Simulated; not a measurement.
# Sc2Ru2, PBE: a self-consistent calculation at fixed positions

Program: an electronic-structure code (development build), plane waves with its own PAW datasets. The cell is disordered. It was generated, and needn't be a real material.

## Input

Lengths are in Å, energies in eV and positions fractional. Keys for the starting density, mixing and convergence are left out.

```yaml
crystal:
  lattice:
    - [4.068916, 0.177024, -0.301338]
    - [0.154429, 4.779179, -0.307739]
    - [0.662137, 0.987033, 3.610356]
  atoms:
    - { symbol: Sc, position: [0.453828, 0.770432, 0.549784] }
    - { symbol: Sc, position: [0.321822, 0.219228, 0.923939] }
    - { symbol: Ru, position: [0.771358, 0.272529, 0.355594] }
    - { symbol: Ru, position: [0.904947, 0.80951, 0.985776] }
kpoints:
  mp_grid: { grid: [5, 4, 5], shift: [0.5, 0.5, 0.5] }
magnetization:
  spin_polarized: false
scf:
  occupations: { method: fermi_dirac }
  lower_state_search: "off"
hamiltonian:
  pseudopotentials: { kind: paw }
  xc: pbe
basis:
  ecutwfc: 420
```

## Result

- Free energy: -16028.7521 eV per cell, -4007.1880 eV per atom (its zero depends on the PAW datasets)
- Energy extrapolated to zero smearing: -16028.6992 eV per cell
- Valence electrons: 54
- k-points at the start of the run: 50
- Spin: not polarised

Electrons near each atom are the smooth valence density's integral over a sphere (radii in Å: Sc 1.40, Ru 1.40). The spheres may overlap, only waves up to 11 Å⁻¹ are summed, and the values aren't ionic charges.

| Atom | Electrons |
|---|---|
| Sc 1 | 9.85 |
| Sc 2 | 9.86 |
| Ru 3 | 15.13 |
| Ru 4 | 15.16 |

Long-wave Fourier components of the smooth valence density, as its integral over the cell times exp(-iG·r), in electrons:

| h k l | d, Å | Re | Im |
|---|---|---|---|
| 0 1 0 | 4.683 | 5.67 | -0.69 |
| 1 0 0 | 4.050 | 0.56 | 9.41 |
| 0 0 1 | 3.702 | 3.86 | -2.25 |
| 0 1 1 | 3.229 | -2.95 | 6.02 |
| 1 1 0 | 3.156 | 2.15 | 2.33 |
| 1 -1 0 | 2.979 | 0.80 | -3.57 |
| 1 0 1 | 2.881 | 20.0 | -6.98 |
| 1 1 1 | 2.699 | -14.3 | 7.53 |
| 0 1 -1 | 2.661 | 10.7 | 0.85 |
| 1 0 -1 | 2.605 | 0.26 | -0.41 |
| 1 -1 -1 | 2.381 | 15.9 | -18.8 |
| 0 2 0 | 2.342 | -21.9 | 6.44 |
| 1 -1 1 | 2.265 | 15.6 | -3.45 |
| 1 1 -1 | 2.185 | -8.90 | 19.8 |

This state isn't known to be the ground state.
